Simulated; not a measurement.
# Cl12I2Be2, a composed functional: a self-consistent calculation at fixed positions

Program: an electronic-structure code (development build), plane waves with its own PAW datasets. The cell is a known structure type with other elements put in, then strained and with its atoms displaced. It was generated, and needn't be a real material.

## Input

Lengths are in Å, energies in eV and positions fractional. Keys for the starting density, mixing and convergence are left out.

```yaml
crystal:
  lattice:
    - [6.560093, 0.018351, -0.010937]
    - [0.029224, 10.287668, -0.231748]
    - [-0.925626, -0.129437, 6.017078]
  atoms:
    - { symbol: Cl, position: [0.989477, 0.381316, 0.755503] }
    - { symbol: Cl, position: [0.002679, 0.875664, 0.221687] }
    - { symbol: Cl, position: [0.464034, 0.094339, 0.197449] }
    - { symbol: Cl, position: [0.507324, 0.582743, 0.750429] }
    - { symbol: Cl, position: [0.662449, 0.460323, 0.308781] }
    - { symbol: Cl, position: [0.352876, 0.970908, 0.694249] }
    - { symbol: I, position: [0.20847, 0.260967, 0.042618] }
    - { symbol: I, position: [0.831997, 0.732298, 0.979038] }
    - { symbol: Cl, position: [0.462485, 0.267074, 0.642034] }
    - { symbol: Cl, position: [0.539312, 0.758253, 0.280916] }
    - { symbol: Cl, position: [0.817371, 0.032515, 0.683045] }
    - { symbol: Cl, position: [0.197162, 0.551116, 0.297052] }
    - { symbol: Be, position: [0.522653, 0.108364, 0.615207] }
    - { symbol: Be, position: [0.454383, 0.617655, 0.386749] }
    - { symbol: Cl, position: [0.995705, 0.212213, 0.27186] }
    - { symbol: Cl, position: [0.010567, 0.719131, 0.746357] }
kpoints:
  mp_grid: { grid: [3, 2, 3], shift: [0.5, 0.5, 0.5] }
magnetization:
  spin_polarized: false
scf:
  occupations: { method: gaussian, width: 0.0133 }
  lower_state_search: "off"
hamiltonian:
  pseudopotentials: { kind: paw }
  xc:
    exchange: { pbe: { weight: 1.0, kappa: 0.712, mu: 0.1903 } }
    correlation: pbe
basis:
  ecutwfc: 420
```

## Result

- Free energy: -28026.0234 eV per cell, -1751.6265 eV per atom (its zero depends on the PAW datasets)
- Energy extrapolated to zero smearing: -28026.0214 eV per cell
- Valence electrons: 122
- k-points at the start of the run: 9
- Spin: not polarised

Electrons near each atom are the smooth valence density's integral over a sphere (radii in Å: Cl 1.28, I 1.40, Be 1.31). The spheres may overlap, only waves up to 11 Å⁻¹ are summed, and the values aren't ionic charges.

| Atom | Electrons |
|---|---|
| Cl 1 | 6.10 |
| Cl 2 | 6.25 |
| Cl 3 | 6.14 |
| Cl 4 | 6.14 |
| Cl 5 | 6.11 |
| Cl 6 | 6.21 |
| I 7 | 14.98 |
| I 8 | 15.45 |
| Cl 9 | 6.36 |
| Cl 10 | 6.36 |
| Cl 11 | 6.16 |
| Cl 12 | 6.29 |
| Be 13 | 3.13 |
| Be 14 | 3.21 |
| Cl 15 | 6.22 |
| Cl 16 | 6.52 |

Long-wave Fourier components of the smooth valence density, as its integral over the cell times exp(-iG·r), in electrons:

| h k l | d, Å | Re | Im |
|---|---|---|---|
| 0 1 0 | 10.280 | -3.04 | 0.16 |
| 1 0 0 | 6.482 | 5.93 | -2.39 |
| 0 0 1 | 6.011 | 15.0 | -2.77 |
| 1 -1 0 | 5.486 | 22.7 | -4.06 |
| 1 1 0 | 5.481 | -23.3 | 3.46 |
| 0 1 -1 | 5.291 | 1.84 | 1.43 |
| 0 2 0 | 5.140 | -22.0 | -6.12 |
| 0 1 1 | 5.093 | -3.53 | 4.45 |
| 1 0 -1 | 4.790 | 20.3 | -1.92 |
| 1 1 -1 | 4.399 | -19.0 | 2.82 |
| 1 -1 -1 | 4.286 | 14.3 | 1.03 |
| 1 0 1 | 4.104 | 8.73 | -0.69 |
| 1 -2 0 | 4.030 | -15.2 | -7.87 |
| 1 2 0 | 4.025 | -12.8 | 10.8 |

This state isn't known to be the ground state.
